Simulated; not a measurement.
# Ba2Br2F2, PBE with spin-orbit coupling: a self-consistent calculation at fixed positions

Program: an electronic-structure code (development build), plane waves with its own PAW datasets. The cell is strained, with displaced atoms. It was generated, and needn't be a real material.

## Input

Lengths are in Å, energies in eV and positions fractional. Keys for the starting density, mixing and convergence are left out.

```yaml
crystal:
  lattice:
    - [4.615436, 0.007544, -0.002252]
    - [0.007544, 4.612585, -0.004259]
    - [-0.003717, -0.00703, 7.635852]
  atoms:
    - { symbol: Ba, position: [0.257533, 0.302883, 0.187923] }
    - { symbol: Ba, position: [0.768905, 0.742418, 0.820023] }
    - { symbol: Br, position: [0.25999, 0.255822, 0.628386] }
    - { symbol: Br, position: [0.76379, 0.714263, 0.400884] }
    - { symbol: F, position: [0.776548, 0.276632, 0.017624] }
    - { symbol: F, position: [0.221603, 0.734939, 0.997718] }
kpoints:
  mp_grid: { grid: [4, 4, 3], shift: [0.5, 0.0, 0.0] }
magnetization:
  noncollinear: true
  spin_orbit: true
scf:
  occupations: { method: fermi_dirac }
hamiltonian:
  pseudopotentials: { kind: paw_fr }
  xc: pbe
total_charge: 1
basis:
  ecutwfc: 420
```

## Result

- Free energy: -19109.4740 eV per cell, -3184.9123 eV per atom (its zero depends on the PAW datasets)
- Energy extrapolated to zero smearing: -19109.3809 eV per cell
- Valence electrons: 47
- k-points at the start of the run: 24
- Spin: spinor wavefunctions, with every site's spin moment under 0.01 μB

Electrons near each atom are the smooth valence density's integral over a sphere (radii in Å: Ba 1.40, Br 1.40, F 0.96). The spheres may overlap, only waves up to 11 Å⁻¹ are summed, and the values aren't ionic charges.

| Atom | Electrons |
|---|---|
| Ba 1 | 7.30 |
| Ba 2 | 7.30 |
| Br 3 | 5.89 |
| Br 4 | 5.90 |
| F 5 | 6.68 |
| F 6 | 6.69 |

Long-wave Fourier components of the smooth valence density, as its integral over the cell times exp(-iG·r), in electrons:

| h k l | d, Å | Re | Im |
|---|---|---|---|
| 0 0 1 | 7.636 | 11.0 | 0.03 |
| 1 0 0 | 4.615 | 2.77 | -0.02 |
| 0 1 0 | 4.613 | -5.20 | 0.26 |
| 1 0 -1 | 3.952 | 5.31 | -0.57 |
| 0 1 -1 | 3.951 | 2.99 | -1.88 |
| 1 0 1 | 3.948 | -0.91 | -0.03 |
| 0 1 1 | 3.945 | -5.99 | 1.88 |
| 0 0 2 | 3.818 | 6.69 | -1.06 |
| 1 1 0 | 3.268 | -3.18 | 1.30 |
| 1 -1 0 | 3.257 | 2.59 | -1.12 |
| 1 1 -1 | 3.006 | 11.8 | 1.46 |
| 1 1 1 | 3.002 | 12.4 | -0.65 |
| 1 -1 1 | 2.997 | -11.6 | 1.43 |
| 1 -1 -1 | 2.995 | -13.4 | -0.61 |

This state isn't known to be the ground state.
